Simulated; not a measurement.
# Bi2O9SrTa2, PBE: a self-consistent calculation at fixed positions

Program: an electronic-structure code (development build), plane waves with its own PAW datasets. The cell is strained, with displaced atoms. It was generated, and needn't be a real material.

## Input

Lengths are in Å, energies in eV and positions fractional. Keys for the starting density, mixing and convergence are left out.

```yaml
crystal:
  lattice:
    - [-1.76197985, 1.9559735, 12.90538693]
    - [2.29764663, -2.18076903, 13.02416569]
    - [1.71996151, 2.13875069, -12.94049838]
  atoms:
    - { symbol: Bi, position: [0.19849476, 0.22920921, 0.03053703] }
    - { symbol: Bi, position: [0.80368746, 0.79663932, 0.00226035] }
    - { symbol: O, position: [0.50638648, 0.52238404, 0.02559851] }
    - { symbol: O, position: [0.3342378, 0.34767675, 0.98335112] }
    - { symbol: O, position: [0.65871598, 0.64465631, 0.00171418] }
    - { symbol: Sr, position: [0.02639391, 0.9931261, 0.01607776] }
    - { symbol: O, position: [0.75307271, 0.25311703, 0.50787408] }
    - { symbol: O, position: [0.2524581, 0.7392685, 0.49286006] }
    - { symbol: O, position: [0.58855864, 0.08256262, 0.52159723] }
    - { symbol: O, position: [0.08090831, 0.55848212, 0.48697549] }
    - { symbol: O, position: [0.41702059, 0.9125308, 0.48484096] }
    - { symbol: O, position: [0.91471124, 0.4160055, 0.48495176] }
    - { symbol: Ta, position: [0.41924866, 0.39338669, 0.98255957] }
    - { symbol: Ta, position: [0.61094699, 0.5745066, 0.00976014] }
kpoints:
  mp_grid: { grid: [5, 5, 6], shift: [0.0, 0.5, 0.5] }
magnetization:
  spin_polarized: false
scf:
  occupations: { method: gaussian, width: 0.0223 }
  lower_state_search: "off"
hamiltonian:
  pseudopotentials: { kind: paw }
  xc: pbe
basis:
  ecutwfc: 420
```

## Result

- Free energy: -53316.4275 eV per cell, -3808.3163 eV per atom (its zero depends on the PAW datasets)
- Energy extrapolated to zero smearing: -53316.4272 eV per cell
- Valence electrons: 120
- k-points at the start of the run: 75
- Spin: not polarised

Electrons near each atom are the smooth valence density's integral over a sphere (radii in Å: Bi 1.40, O 0.95, Sr 1.40, Ta 1.40). The spheres may overlap, only waves up to 11 Å⁻¹ are summed, and the values aren't ionic charges.

| Atom | Electrons |
|---|---|
| Bi 1 | 12.44 |
| Bi 2 | 12.43 |
| O 3 | 5.65 |
| O 4 | 5.83 |
| O 5 | 5.94 |
| Sr 6 | 7.99 |
| O 7 | 5.57 |
| O 8 | 5.57 |
| O 9 | 5.74 |
| O 10 | 5.72 |
| O 11 | 5.75 |
| O 12 | 5.72 |
| Ta 13 | 12.16 |
| Ta 14 | 12.42 |

Long-wave Fourier components of the smooth valence density, as the integral over the cell of the density times exp(-iG·r), in electrons:

| h k l | d, Å | Re | Im |
|---|---|---|---|
| 1 1 -1 | 12.955 | 1.98 | -0.79 |
| 2 2 -2 | 6.478 | 3.67 | 0.10 |
| 3 3 -3 | 4.318 | -21.4 | -0.56 |
| 0 1 -1 | 4.054 | -14.9 | -0.52 |
| 1 0 0 | 4.033 | -11.8 | 0.61 |
| 0 1 0 | 3.992 | -15.9 | -1.55 |
| 1 0 -1 | 3.943 | -10.4 | 2.28 |
| 1 2 -2 | 3.723 | -5.25 | -0.17 |
| 1 2 -1 | 3.699 | -2.68 | 2.10 |
| 2 1 -1 | 3.676 | -2.97 | -0.84 |
| 2 1 -2 | 3.584 | -4.61 | -2.93 |
| 2 3 -2 | 3.239 | 28.8 | 1.13 |
| 4 4 -4 | 3.239 | -11.3 | -1.63 |
| 2 3 -3 | 3.239 | 29.4 | 2.45 |

This state isn't known to be the ground state.
